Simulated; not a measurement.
# HGeSrCu, a composed functional: a self-consistent calculation at fixed positions

Program: an electronic-structure code (development build), plane waves with its own PAW datasets. The cell is a known structure type with other elements put in, at an estimated volume. It was generated, and needn't be a real material.

## Input

Lengths are in Å, energies in eV and positions fractional. Keys for the starting density, mixing and convergence are left out.

```yaml
crystal:
  lattice:
    - [2.05366937, 3.55705818, 0.0]
    - [-2.05366937, 3.55705818, 0.0]
    - [0.0, 0.0, 4.85193979]
  atoms:
    - { symbol: H, position: [0.6667, 0.6666, 0.9067] }
    - { symbol: Ge, position: [0.3333, 0.3334, 0.4352] }
    - { symbol: Sr, position: [0.0, 0.0, 0.0] }
    - { symbol: Cu, position: [0.6667, 0.6666, 0.5567], spin: 0.7 }
  symmetry: { detect: false, time_reversal: true }
kpoints:
  mp_grid: { grid: [3, 3, 2], shift: [0, 0, 0] }
magnetization:
  spin_polarized: true
scf:
  occupations: { method: cold, width: 0.0196 }
hamiltonian:
  pseudopotentials: { kind: paw }
  xc:
    exchange: pbe
    correlation: pbe
    exx: { coeff: 0.421, omega: 0.173 }
basis:
  ecutwfc: 420
```

## Result

The hybrid ran on the mesh above. Its free energy and density were then corrected to a 5×5×4 mesh, by adding the change that a PBE run showed between the two meshes.

- Free energy: -14485.4358 eV per cell, -3621.3589 eV per atom (its zero depends on the PAW datasets)
- Valence electrons: 44
- k-points at the start of the run: 10
- Spin: collinear
- Total spin moment of the cell: about 0.8 μB

Electrons near each atom are the smooth valence density's integral over a sphere (radii in Å: H 0.66, Ge 1.40, Sr 1.40, Cu 1.40). The spheres may overlap, only waves up to 11 Å⁻¹ are summed, and the values aren't ionic charges. The spin moments are the program's own, from other spheres that don't overlap.

| Atom | Electrons | Spin moment, μB |
|---|---|---|
| H 1 | 0.67 | 0.02 |
| Ge 2 | 12.87 | 0.23 |
| Sr 3 | 8.13 | 0.02 |
| Cu 4 | 18.73 | 0.08 |

Long-wave Fourier components of the smooth valence density, as its integral over the cell times exp(-iG·r), in electrons:

| h k l | d, Å | Re | Im |
|---|---|---|---|
| 0 0 1 | 4.852 | -19.1 | 1.70 |
| 0 1 0 | 3.557 | -8.01 | 5.14 |
| 1 0 0 | 3.557 | -7.99 | 5.14 |
| 1 1 0 | 3.557 | -8.00 | -5.14 |
| 0 1 1 | 2.869 | 7.19 | -4.47 |
| 0 1 -1 | 2.869 | 22.9 | -2.83 |
| 1 0 1 | 2.869 | 7.17 | -4.47 |
| 1 0 -1 | 2.869 | 22.9 | -2.83 |
| 1 1 1 | 2.869 | 22.9 | 2.82 |
| 1 1 -1 | 2.869 | 7.17 | 4.47 |
| 0 0 2 | 2.426 | 19.3 | -1.85 |
| 1 -1 0 | 2.054 | 22.1 | 0.00 |
| 1 2 0 | 2.054 | 22.1 | 0.00 |
| 2 1 0 | 2.054 | 22.1 | 0.00 |

This state isn't known to be the ground state.
